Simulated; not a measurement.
# K2NiO2, a composed functional: a self-consistent calculation at fixed positions

Program: an electronic-structure code (development build), plane waves with its own PAW datasets. The cell is disordered. It was generated, and needn't be a real material.

## Input

Lengths are in Å, energies in eV and positions fractional. Keys for the starting density, mixing and convergence are left out.

```yaml
crystal:
  lattice:
    - [4.829362, 0.326853, 0.266712]
    - [-0.17483, 4.986358, 0.088262]
    - [-0.072973, -0.435912, 4.486637]
  atoms:
    - { symbol: K, position: [0.783844, 0.249875, 0.336997] }
    - { symbol: K, position: [0.277053, 0.422623, 0.847965] }
    - { symbol: Ni, position: [0.299367, 0.927096, 0.222202] }
    - { symbol: O, position: [0.846986, 0.751928, 0.072915] }
    - { symbol: O, position: [0.941693, 0.728878, 0.553091] }
kpoints:
  mp_grid: { grid: [4, 4, 4], shift: [0.0, 0.0, 0.0] }
magnetization:
  spin_polarized: false
scf:
  occupations: { method: tetrahedron }
  lower_state_search: "off"
hamiltonian:
  pseudopotentials: { kind: paw }
  xc: { exchange: slater, correlation: none }
basis:
  ecutwfc: 420
```

## Result

- Free energy: -9689.8281 eV per cell, -1937.9656 eV per atom (its zero depends on the PAW datasets)
- Valence electrons: 48
- k-points at the start of the run: 36
- Spin: not polarised

Electrons near each atom are the smooth valence density's integral over a sphere (radii in Å: K 1.40, Ni 1.38, O 0.95). The spheres may overlap, only waves up to 11 Å⁻¹ are summed, and the values aren't ionic charges.

| Atom | Electrons |
|---|---|
| K 1 | 7.88 |
| K 2 | 7.86 |
| Ni 3 | 16.97 |
| O 4 | 5.23 |
| O 5 | 5.24 |

Long-wave Fourier components of the smooth valence density, as its integral over the cell times exp(-iG·r), in electrons:

| h k l | d, Å | Re | Im |
|---|---|---|---|
| 0 1 0 | 4.972 | 7.64 | 7.90 |
| 1 0 0 | 4.842 | 3.66 | -8.83 |
| 0 0 1 | 4.492 | 2.78 | -16.3 |
| 1 1 0 | 3.533 | -0.38 | -3.14 |
| 0 1 -1 | 3.473 | -4.01 | 19.3 |
| 1 -1 0 | 3.408 | -6.94 | -12.0 |
| 1 0 1 | 3.352 | -6.82 | -3.61 |
| 1 0 -1 | 3.237 | -0.33 | -9.06 |
| 0 1 1 | 3.208 | 4.07 | -14.2 |
| 1 -1 1 | 2.825 | -6.53 | 15.8 |
| 1 1 -1 | 2.820 | 13.5 | 5.74 |
| 1 1 1 | 2.736 | -21.1 | -6.49 |
| 1 -1 -1 | 2.617 | 15.1 | -11.8 |
| 0 2 0 | 2.486 | -1.40 | 12.1 |

This state isn't known to be the ground state.
